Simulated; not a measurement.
# MnCl, PBE: a self-consistent calculation at fixed positions

Program: an electronic-structure code (development build), plane waves with its own PAW datasets. The cell is a known structure type with other elements put in, at an estimated volume. It was generated, and needn't be a real material.

## Input

Lengths are in Å, energies in eV and positions fractional. Keys for the starting density, mixing and convergence are left out.

```yaml
crystal:
  lattice:
    - [4.02812312, 0.0, 0.0]
    - [0.0, 4.02812312, 0.0]
    - [0.0, 0.0, 4.02812312]
  atoms:
    - { symbol: Mn, position: [0.0, 0.0, 0.0], spin: 4.5, spin_axis: [1.0, 0.0, 0.0] }
    - { symbol: Cl, position: [0.5, 0.5, 0.5] }
kpoints:
  mp_grid: { grid: [5, 5, 5], shift: [0.5, 0.5, 0.5] }
magnetization:
  noncollinear: true
  spin_orbit: false
  spin_spiral: { q: [0.5, 0.0, 0.0] }
scf:
  occupations: { method: cold, width: 0.1518 }
hamiltonian:
  pseudopotentials: { kind: paw }
  xc: pbe
basis:
  ecutwfc: 420
```

## Result

- Free energy: -4977.1266 eV per cell, -2488.5633 eV per atom (its zero depends on the PAW datasets)
- Energy extrapolated to zero smearing: -4977.1296 eV per cell
- Valence electrons: 22
- k-points at the start of the run: 18
- Spin: spinor wavefunctions

Electrons near each atom are the smooth valence density's integral over a sphere (radii in Å: Mn 1.40, Cl 1.28). The spheres may overlap, only waves up to 11 Å⁻¹ are summed, and the values aren't ionic charges. The spin moments are the program's own, under a smooth weight round each atom that overlaps its neighbours', so an atom can show some of a neighbour's spin and they needn't add up to the total. Each is in the spiral's frame at its atom.

| Atom | Electrons | Spin moment (x, y, z), μB |
|---|---|---|
| Mn 1 | 13.40 | 4.50, 0.00, 0.00 |
| Cl 2 | 6.08 | 0.00, 0.00, 0.00 |

Long-wave Fourier components of the smooth valence density, as its integral over the cell times exp(-iG·r), in electrons:

| h k l | d, Å | Re | Im |
|---|---|---|---|
| 0 0 1 | 4.028 | 6.86 | 0.00 |
| 0 1 0 | 4.028 | 6.86 | 0.00 |
| 1 0 0 | 4.028 | 6.85 | 0.00 |
| 0 1 1 | 2.848 | 13.2 | 0.00 |
| 0 1 -1 | 2.848 | 13.2 | 0.00 |
| 1 0 1 | 2.848 | 13.2 | 0.00 |
| 1 0 -1 | 2.848 | 13.2 | 0.00 |
| 1 1 0 | 2.848 | 13.2 | 0.00 |
| 1 -1 0 | 2.848 | 13.2 | 0.00 |
| 1 1 1 | 2.326 | 6.60 | 0.00 |
| 1 1 -1 | 2.326 | 6.60 | 0.00 |
| 1 -1 1 | 2.326 | 6.60 | 0.00 |
| 1 -1 -1 | 2.326 | 6.60 | 0.00 |
| 0 0 2 | 2.014 | 9.05 | 0.00 |

This state isn't known to be the ground state.
